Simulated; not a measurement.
# O6W2, PBE with spin-orbit coupling: a self-consistent calculation at fixed positions

Program: an electronic-structure code (development build), plane waves with its own PAW datasets. The cell is strained, with displaced atoms. It was generated, and needn't be a real material.

## Input

Lengths are in Å, energies in eV and positions fractional. Keys for the starting density, mixing and convergence are left out.

```yaml
crystal:
  lattice:
    - [5.46444705, -0.05841513, -0.03794602]
    - [-0.05841513, 5.50179757, -0.03828063]
    - [-0.02556816, -0.02579363, 3.70240996]
  atoms:
    - { symbol: O, position: [0.23812595, 0.25753648, 0.48906242] }
    - { symbol: O, position: [0.73889699, 0.74885729, 0.5259986] }
    - { symbol: W, position: [0.23872898, 0.25270034, 0.93397097], spin: 1, spin_axis: [-0.00691, -0.00697, 0.99995] }
    - { symbol: W, position: [0.75991335, 0.74551685, 0.09681738], spin: 1, spin_axis: [-0.00691, -0.00697, 0.99995] }
    - { symbol: O, position: [0.98831688, 0.00238236, 0.99933061] }
    - { symbol: O, position: [0.49457894, 0.02434674, 0.00690779] }
    - { symbol: O, position: [0.53200338, 0.51708024, 0.00984238] }
    - { symbol: O, position: [0.99448094, 0.51655535, 0.01064111] }
kpoints:
  mp_grid: { grid: [4, 3, 5], shift: [0.0, 0.0, 0.0] }
magnetization:
  noncollinear: true
  spin_orbit: true
scf:
  occupations: { method: fermi_dirac }
hamiltonian:
  pseudopotentials: { kind: paw_fr }
  xc: pbe
basis:
  ecutwfc: 420
```

## Result

- Free energy: -24223.7417 eV per cell, -3027.9677 eV per atom (its zero depends on the PAW datasets)
- Energy extrapolated to zero smearing: -24223.7415 eV per cell
- Valence electrons: 64
- k-points at the start of the run: 60
- Spin: spinor wavefunctions, with every site's spin moment under 0.01 μB

Electrons near each atom are the smooth valence density's integral over a sphere (radii in Å: O 0.95, W 1.40). The spheres may overlap, only waves up to 11 Å⁻¹ are summed, and the values aren't ionic charges.

| Atom | Electrons |
|---|---|
| O 1 | 5.98 |
| O 2 | 6.08 |
| W 3 | 13.58 |
| W 4 | 14.46 |
| O 5 | 5.79 |
| O 6 | 5.67 |
| O 7 | 5.81 |
| O 8 | 5.79 |

Long-wave Fourier components of the smooth valence density, as its integral over the cell times exp(-iG·r), in electrons:

| h k l | d, Å | Re | Im |
|---|---|---|---|
| 0 1 0 | 5.500 | -0.78 | 0.27 |
| 1 0 0 | 5.463 | 1.53 | 1.57 |
| 1 -1 0 | 3.918 | 28.0 | -0.85 |
| 1 1 0 | 3.835 | -27.8 | -1.05 |
| 0 0 1 | 3.702 | 25.0 | -1.83 |
| 0 1 -1 | 3.091 | -6.23 | -0.95 |
| 1 0 -1 | 3.085 | -5.26 | 0.54 |
| 0 1 1 | 3.051 | 6.08 | 0.08 |
| 1 0 1 | 3.045 | 7.04 | 0.67 |
| 0 2 0 | 2.750 | -4.77 | -3.10 |
| 2 0 0 | 2.732 | -4.56 | -1.75 |
| 1 -1 -1 | 2.691 | 3.35 | -1.68 |
| 1 -1 1 | 2.691 | 2.04 | -2.63 |
| 1 1 -1 | 2.690 | -2.98 | -0.89 |

This state isn't known to be the ground state.
